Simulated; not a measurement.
# Ba3Cd2As4, PBE: a self-consistent calculation at fixed positions

Program: an electronic-structure code (development build), plane waves with its own PAW datasets. The cell is a known structure type with other elements put in, then strained and with its atoms displaced. It was generated, and needn't be a real material.

## Input

Lengths are in Å, energies in eV and positions fractional. Keys for the starting density, mixing and convergence are left out.

```yaml
crystal:
  lattice:
    - [0.02466, 4.758881, 0.011665]
    - [8.975758, -2.333061, -0.001191]
    - [3.014516, -0.001658, -7.062694]
  atoms:
    - { symbol: Ba, position: [0.095357, 0.284284, 0.441064] }
    - { symbol: Ba, position: [0.820216, 0.722539, 0.598313] }
    - { symbol: Ba, position: [0.005847, 0.030613, 0.98697] }
    - { symbol: Cd, position: [0.378613, 0.671604, 0.954709] }
    - { symbol: Cd, position: [0.71826, 0.337489, 0.072326] }
    - { symbol: As, position: [0.228806, 0.417375, 0.812554] }
    - { symbol: As, position: [0.85438, 0.586874, 0.146559] }
    - { symbol: As, position: [0.506237, 0.000248, 0.65046] }
    - { symbol: As, position: [0.506137, 0.012211, 0.319727] }
kpoints:
  mp_grid: { grid: [4, 2, 3], shift: [0.5, 0.5, 0.5] }
magnetization:
  spin_polarized: false
scf:
  occupations: { method: cold, width: 0.0204 }
  lower_state_search: "off"
hamiltonian:
  pseudopotentials: { kind: paw }
  xc: pbe
basis:
  ecutwfc: 420
```

## Result

- Free energy: -53788.8925 eV per cell, -5976.5436 eV per atom (its zero depends on the PAW datasets)
- Energy extrapolated to zero smearing: -53788.8925 eV per cell
- Valence electrons: 130
- k-points at the start of the run: 12
- Spin: not polarised

Electrons near each atom are the smooth valence density's integral over a sphere (radii in Å: Ba 1.40, Cd 1.40, As 1.40). The spheres may overlap, only waves up to 11 Å⁻¹ are summed, and the values aren't ionic charges.

| Atom | Electrons |
|---|---|
| Ba 1 | 7.35 |
| Ba 2 | 7.34 |
| Ba 3 | 7.35 |
| Cd 4 | 18.71 |
| Cd 5 | 18.77 |
| As 6 | 13.95 |
| As 7 | 14.05 |
| As 8 | 14.01 |
| As 9 | 14.00 |

Long-wave Fourier components of the smooth valence density, as its integral over the cell times exp(-iG·r), in electrons:

| h k l | d, Å | Re | Im |
|---|---|---|---|
| 0 1 0 | 8.268 | -9.91 | -1.80 |
| 0 0 1 | 7.064 | 28.0 | -0.03 |
| 0 1 1 | 6.861 | -39.7 | 2.19 |
| 1 0 0 | 4.587 | -17.4 | 5.08 |
| 0 1 -1 | 4.560 | -25.2 | 3.55 |
| 1 -1 0 | 4.559 | -25.1 | 6.87 |
| 0 2 1 | 4.398 | -15.4 | -4.35 |
| 0 2 0 | 4.134 | 14.4 | -2.85 |
| 1 -1 -1 | 4.044 | 24.3 | -11.8 |
| 1 0 1 | 4.044 | 27.2 | -2.07 |
| 0 1 2 | 3.837 | -8.07 | 7.05 |
| 1 0 -1 | 3.676 | -21.2 | 7.52 |
| 1 -1 1 | 3.648 | -26.5 | 12.4 |
| 1 1 0 | 3.623 | -14.6 | -6.14 |

This state isn't known to be the ground state.
